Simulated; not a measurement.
# Se8Sn4H4, r2SCAN: a self-consistent calculation at fixed positions

Program: an electronic-structure code (development build), plane waves with its own PAW datasets. The cell is a known structure type with other elements put in, at an estimated volume. It was generated, and needn't be a real material.

## Input

Lengths are in Å, energies in eV and positions fractional. Keys for the starting density, mixing and convergence are left out.

```yaml
crystal:
  lattice:
    - [5.682961, 0.0, 0.0]
    - [0.0, 11.337903, 0.0]
    - [-0.715591, 0.0, 5.779672]
  atoms:
    - { symbol: Se, position: [0.1249, 0.1239, 0.2668] }
    - { symbol: Se, position: [0.8751, 0.6239, 0.2332] }
    - { symbol: Se, position: [0.8751, 0.8761, 0.7332] }
    - { symbol: Se, position: [0.1249, 0.3761, 0.7668] }
    - { symbol: Se, position: [0.5699, 0.3381, 0.3916] }
    - { symbol: Se, position: [0.4301, 0.8381, 0.1084] }
    - { symbol: Se, position: [0.4301, 0.6619, 0.6084] }
    - { symbol: Se, position: [0.5699, 0.1619, 0.8916] }
    - { symbol: Sn, position: [0.5412, 0.1307, 0.3018] }
    - { symbol: Sn, position: [0.4588, 0.6307, 0.1982] }
    - { symbol: Sn, position: [0.4588, 0.8693, 0.6982] }
    - { symbol: Sn, position: [0.5412, 0.3693, 0.8018] }
    - { symbol: H, position: [0.0567, 0.3796, 0.2589] }
    - { symbol: H, position: [0.9433, 0.8796, 0.2411] }
    - { symbol: H, position: [0.9433, 0.6204, 0.7411] }
    - { symbol: H, position: [0.0567, 0.1204, 0.7589] }
kpoints:
  mp_grid: { grid: [3, 2, 3], shift: [0.0, 0.5, 0.5] }
magnetization:
  spin_polarized: false
scf:
  occupations: { method: fermi_dirac }
  lower_state_search: "off"
hamiltonian:
  pseudopotentials: { kind: paw }
  xc: r2scan
basis:
  ecutwfc: 500
```

## Result

- Free energy: -68029.6536 eV per cell, -4251.8533 eV per atom (its zero depends on the PAW datasets)
- Energy extrapolated to zero smearing: -68029.4689 eV per cell
- Valence electrons: 188
- k-points at the start of the run: 5
- Spin: not polarised

Electrons near each atom are the smooth valence density's integral over a sphere (radii in Å: Se 1.40, Sn 1.40, H 0.66). The spheres may overlap, only waves up to 11 Å⁻¹ are summed, and the values aren't ionic charges.

| Atom | Electrons |
|---|---|
| Se 1 | 14.90 |
| Se 2 | 14.90 |
| Se 3 | 14.90 |
| Se 4 | 14.90 |
| Se 5 | 15.15 |
| Se 6 | 15.15 |
| Se 7 | 15.15 |
| Se 8 | 15.15 |
| Sn 9 | 12.44 |
| Sn 10 | 12.44 |
| Sn 11 | 12.44 |
| Sn 12 | 12.44 |
| H 13 | 0.40 |
| H 14 | 0.40 |
| H 15 | 0.40 |
| H 16 | 0.40 |

Long-wave Fourier components of the smooth valence density, as its integral over the cell times exp(-iG·r), in electrons:

| h k l | d, Å | Re | Im |
|---|---|---|---|
| 0 2 0 | 5.669 | -27.7 | 0.00 |
| 1 0 0 | 5.640 | -52.3 | 0.00 |
| 0 1 1 | 5.149 | 8.77 | 0.00 |
| 0 1 -1 | 5.149 | 8.77 | 0.00 |
| 0 2 1 | 4.047 | -56.5 | 0.00 |
| 0 2 -1 | 4.047 | 56.5 | 0.00 |
| 1 1 -1 | 4.029 | 12.3 | 0.00 |
| 1 -1 -1 | 4.029 | 12.3 | 0.00 |
| 1 2 0 | 3.998 | 24.0 | 0.00 |
| 1 -2 0 | 3.998 | 24.0 | 0.00 |
| 1 1 1 | 3.611 | -36.6 | 0.00 |
| 1 -1 1 | 3.611 | -36.6 | 0.00 |
| 1 2 -1 | 3.431 | 36.2 | 0.00 |
| 1 -2 -1 | 3.431 | -36.2 | 0.00 |

This state isn't known to be the ground state.
